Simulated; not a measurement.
# Ir3In3Y3, PBE: a self-consistent calculation at fixed positions

Program: an electronic-structure code (development build), plane waves with its own PAW datasets. The cell is a known structure type with other elements put in, then strained and with its atoms displaced. It was generated, and needn't be a real material.

## Input

Lengths are in Å, energies in eV and positions fractional. Keys for the starting density, mixing and convergence are left out.

```yaml
crystal:
  lattice:
    - [7.288553, 0.094737, -0.007701]
    - [-3.562232, 6.294327, -0.005338]
    - [-0.004043, -0.00557, 3.697579]
  atoms:
    - { symbol: Ir, position: [0.345663, 0.67378, 0.966506] }
    - { symbol: Ir, position: [0.652033, 0.340379, 0.983001] }
    - { symbol: Ir, position: [0.989948, 0.008181, 0.491553] }
    - { symbol: In, position: [0.241217, 0.006128, 0.036143] }
    - { symbol: In, position: [0.773084, 0.735989, 0.996876] }
    - { symbol: In, position: [0.013688, 0.246533, 0.991947] }
    - { symbol: "Y", position: [0.565618, 0.999279, 0.508336] }
    - { symbol: "Y", position: [0.41726, 0.437133, 0.490314] }
    - { symbol: "Y", position: [0.003594, 0.585347, 0.492617] }
kpoints:
  mp_grid: { grid: [3, 3, 5], shift: [0.5, 0.0, 0.5] }
magnetization:
  spin_polarized: false
scf:
  occupations: { method: cold, width: 0.0124 }
  lower_state_search: "off"
hamiltonian:
  pseudopotentials: { kind: paw }
  xc: pbe
basis:
  ecutwfc: 420
```

## Result

- Free energy: -64149.1259 eV per cell, -7127.6807 eV per atom (its zero depends on the PAW datasets)
- Energy extrapolated to zero smearing: -64149.1259 eV per cell
- Valence electrons: 123
- k-points at the start of the run: 23
- Spin: not polarised

Electrons near each atom are the smooth valence density's integral over a sphere (radii in Å: Ir 1.40, In 1.40, Y 1.40). The spheres may overlap, only waves up to 11 Å⁻¹ are summed, and the values aren't ionic charges.

| Atom | Electrons |
|---|---|
| Ir 1 | 16.19 |
| Ir 2 | 16.16 |
| Ir 3 | 16.43 |
| In 4 | 11.89 |
| In 5 | 11.93 |
| In 6 | 11.94 |
| Y 7 | 9.09 |
| Y 8 | 9.18 |
| Y 9 | 9.06 |

Long-wave Fourier components of the smooth valence density, as its integral over the cell times exp(-iG·r), in electrons:

| h k l | d, Å | Re | Im |
|---|---|---|---|
| 1 0 0 | 6.390 | 4.20 | -1.32 |
| 0 1 0 | 6.340 | 3.43 | 0.60 |
| 1 -1 0 | 6.248 | 8.22 | -1.22 |
| 1 1 0 | 3.698 | 18.9 | -6.76 |
| 0 0 1 | 3.698 | 18.4 | 1.42 |
| 2 -1 0 | 3.643 | 24.6 | 7.32 |
| 1 -2 0 | 3.616 | 15.8 | -1.76 |
| 1 0 -1 | 3.205 | -7.42 | 1.93 |
| 0 1 -1 | 3.198 | -8.61 | 3.02 |
| 1 0 1 | 3.196 | -9.93 | -2.90 |
| 2 0 0 | 3.195 | 7.84 | 1.78 |
| 0 1 1 | 3.190 | -10.4 | -3.37 |
| 1 -1 -1 | 3.183 | -2.46 | -1.31 |
| 1 -1 1 | 3.182 | -8.88 | -6.12 |

This state isn't known to be the ground state.
